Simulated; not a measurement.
# K2Cl6Cu2, a composed functional: a self-consistent calculation at fixed positions

Program: an electronic-structure code (development build), plane waves with its own PAW datasets. The cell is a known structure type with other elements put in, at an estimated volume. It was generated, and needn't be a real material.

## Input

Lengths are in Å, energies in eV and positions fractional. Keys for the starting density, mixing and convergence are left out.

```yaml
crystal:
  lattice:
    - [-3.391359, 3.391359, 4.53874]
    - [3.391359, -3.391359, 4.53874]
    - [3.391359, 3.391359, -4.53874]
  atoms:
    - { symbol: K, position: [0.0, 0.0, 0.0] }
    - { symbol: K, position: [0.5, 0.5, 0.0] }
    - { symbol: Cl, position: [0.72768, 0.22768, 0.95536] }
    - { symbol: Cl, position: [0.22768, 0.27232, 0.5] }
    - { symbol: Cl, position: [0.27232, 0.77232, 0.04464] }
    - { symbol: Cl, position: [0.77232, 0.72768, 0.5] }
    - { symbol: Cu, position: [0.5, 0.0, 0.5] }
    - { symbol: Cu, position: [0.0, 0.5, 0.5] }
    - { symbol: Cl, position: [0.75, 0.25, 0.5] }
    - { symbol: Cl, position: [0.25, 0.75, 0.5] }
kpoints:
  mp_grid: { grid: [2, 2, 2], shift: [0, 0, 0] }
magnetization:
  spin_polarized: false
scf:
  occupations: { method: cold, width: 0.0855 }
hamiltonian:
  pseudopotentials: { kind: paw }
  xc:
    exchange: hjs_pbesol
    correlation: pbesol
    exx: { coeff: 0.19, omega: 0.278 }
basis:
  ecutwfc: 420
```

## Result

The hybrid ran on the mesh above. Its free energy and density were then corrected to a 4×4×4 mesh, by adding the change that a PBEsol run showed between the two meshes.

- Free energy: -22631.8927 eV per cell, -2263.1893 eV per atom (its zero depends on the PAW datasets)
- Valence electrons: 98
- k-points at the start of the run: 4
- Spin: not polarised

Electrons near each atom are the smooth valence density's integral over a sphere (radii in Å: K 1.40, Cl 1.28, Cu 1.40). The spheres may overlap, only waves up to 11 Å⁻¹ are summed, and the values aren't ionic charges.

| Atom | Electrons |
|---|---|
| K 1 | 8.36 |
| K 2 | 8.36 |
| Cl 3 | 6.43 |
| Cl 4 | 6.43 |
| Cl 5 | 6.43 |
| Cl 6 | 6.43 |
| Cu 7 | 18.88 |
| Cu 8 | 18.88 |
| Cl 9 | 6.26 |
| Cl 10 | 6.26 |

Long-wave Fourier components of the smooth valence density, as the integral over the cell of the density times exp(-iG·r), in electrons:

| h k l | d, Å | Re | Im |
|---|---|---|---|
| 0 0 1 | 4.796 | -31.0 | 0.00 |
| 1 -1 0 | 4.796 | -31.0 | 0.00 |
| 1 1 -1 | 4.539 | 57.0 | 0.00 |
| 1 -1 1 | 3.391 | 33.7 | 0.00 |
| 1 -1 -1 | 3.391 | 33.7 | 0.00 |
| 0 2 -1 | 3.297 | -11.2 | 0.00 |
| 1 1 0 | 3.297 | -11.2 | 0.00 |
| 1 1 -2 | 3.297 | -11.2 | 0.00 |
| 2 0 -1 | 3.297 | -11.2 | 0.00 |
| 0 1 1 | 2.877 | 3.71 | 0.00 |
| 0 1 -2 | 2.877 | -3.71 | 0.00 |
| 1 0 1 | 2.877 | -3.71 | 0.00 |
| 1 0 -2 | 2.877 | 3.71 | 0.00 |
| 1 -2 0 | 2.877 | -3.71 | 0.00 |

This state isn't known to be the ground state.
